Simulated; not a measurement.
# Zn13Fe, PBE: a self-consistent calculation at fixed positions

Program: an electronic-structure code (development build), plane waves with its own PAW datasets. The cell matches entry 2010723 of the Crystallography Open Database, at 1.022 times its volume per atom.

## Input

Lengths are in Å, energies in eV and positions fractional. Keys for the starting density, mixing and convergence are left out.

```yaml
crystal:
  lattice:
    - [3.658134, 3.826346, 4.062655]
    - [3.658134, -3.826346, 4.062655]
    - [3.087073, 0.0, -4.062655]
  atoms:
    - { symbol: Zn, position: [0.0, 0.0, 0.0] }
    - { symbol: Fe, position: [0.0, 0.0, 0.5] }
    - { symbol: Zn, position: [0.61406, 0.61406, 0.93392] }
    - { symbol: Zn, position: [0.38594, 0.38594, 0.06608] }
    - { symbol: Zn, position: [0.22002, 0.22002, 0.37074] }
    - { symbol: Zn, position: [0.77998, 0.77998, 0.62926] }
    - { symbol: Zn, position: [0.37112, 0.78158, 0.3187] }
    - { symbol: Zn, position: [0.21842, 0.62888, 0.6813] }
    - { symbol: Zn, position: [0.62888, 0.21842, 0.6813] }
    - { symbol: Zn, position: [0.78158, 0.37112, 0.3187] }
    - { symbol: Zn, position: [0.3544, 0.9965, 0.8023] }
    - { symbol: Zn, position: [0.0035, 0.6456, 0.1977] }
    - { symbol: Zn, position: [0.6456, 0.0035, 0.1977] }
    - { symbol: Zn, position: [0.9965, 0.3544, 0.8023] }
kpoints:
  mp_grid: { grid: [3, 3, 4], shift: [0.5, 0.5, 0.5] }
magnetization:
  spin_polarized: false
scf:
  occupations: { method: fermi_dirac }
  lower_state_search: "off"
hamiltonian:
  pseudopotentials: { kind: paw }
  xc: pbe
basis:
  ecutwfc: 420
```

## Result

- Free energy: -47628.2927 eV per cell, -3402.0209 eV per atom (its zero depends on the PAW datasets)
- Energy extrapolated to zero smearing: -47628.2185 eV per cell
- Valence electrons: 172
- k-points at the start of the run: 12
- Spin: not polarised

Electrons near each atom are the smooth valence density's integral over a sphere (radii in Å: Zn 1.40, Fe 1.40). The spheres may overlap, only waves up to 11 Å⁻¹ are summed, and the values aren't ionic charges.

| Atom | Electrons |
|---|---|
| Zn 1 | 11.39 |
| Fe 2 | 15.88 |
| Zn 3 | 11.37 |
| Zn 4 | 11.37 |
| Zn 5 | 11.27 |
| Zn 6 | 11.27 |
| Zn 7 | 11.27 |
| Zn 8 | 11.27 |
| Zn 9 | 11.27 |
| Zn 10 | 11.27 |
| Zn 11 | 11.34 |
| Zn 12 | 11.34 |
| Zn 13 | 11.34 |
| Zn 14 | 11.34 |

Long-wave Fourier components of the smooth valence density, as its integral over the cell times exp(-iG·r), in electrons:

| h k l | d, Å | Re | Im |
|---|---|---|---|
| 0 1 0 | 6.233 | 11.1 | 0.00 |
| 1 0 0 | 6.233 | 11.1 | 0.00 |
| 1 1 0 | 5.371 | 7.39 | 0.00 |
| 0 0 1 | 5.013 | -3.00 | 0.00 |
| 0 1 -1 | 4.131 | -12.8 | 0.00 |
| 1 0 -1 | 4.131 | -12.8 | 0.00 |
| 1 1 -1 | 4.063 | -8.76 | 0.00 |
| 1 -1 0 | 3.826 | 4.53 | 0.00 |
| 0 1 1 | 3.714 | -12.9 | 0.00 |
| 1 0 1 | 3.714 | -12.9 | 0.00 |
| 1 1 1 | 3.364 | -1.99 | 0.00 |
| 1 2 0 | 3.243 | 4.79 | 0.00 |
| 2 1 0 | 3.243 | 4.79 | 0.00 |
| 0 2 0 | 3.116 | 2.81 | 0.00 |

This state isn't known to be the ground state.
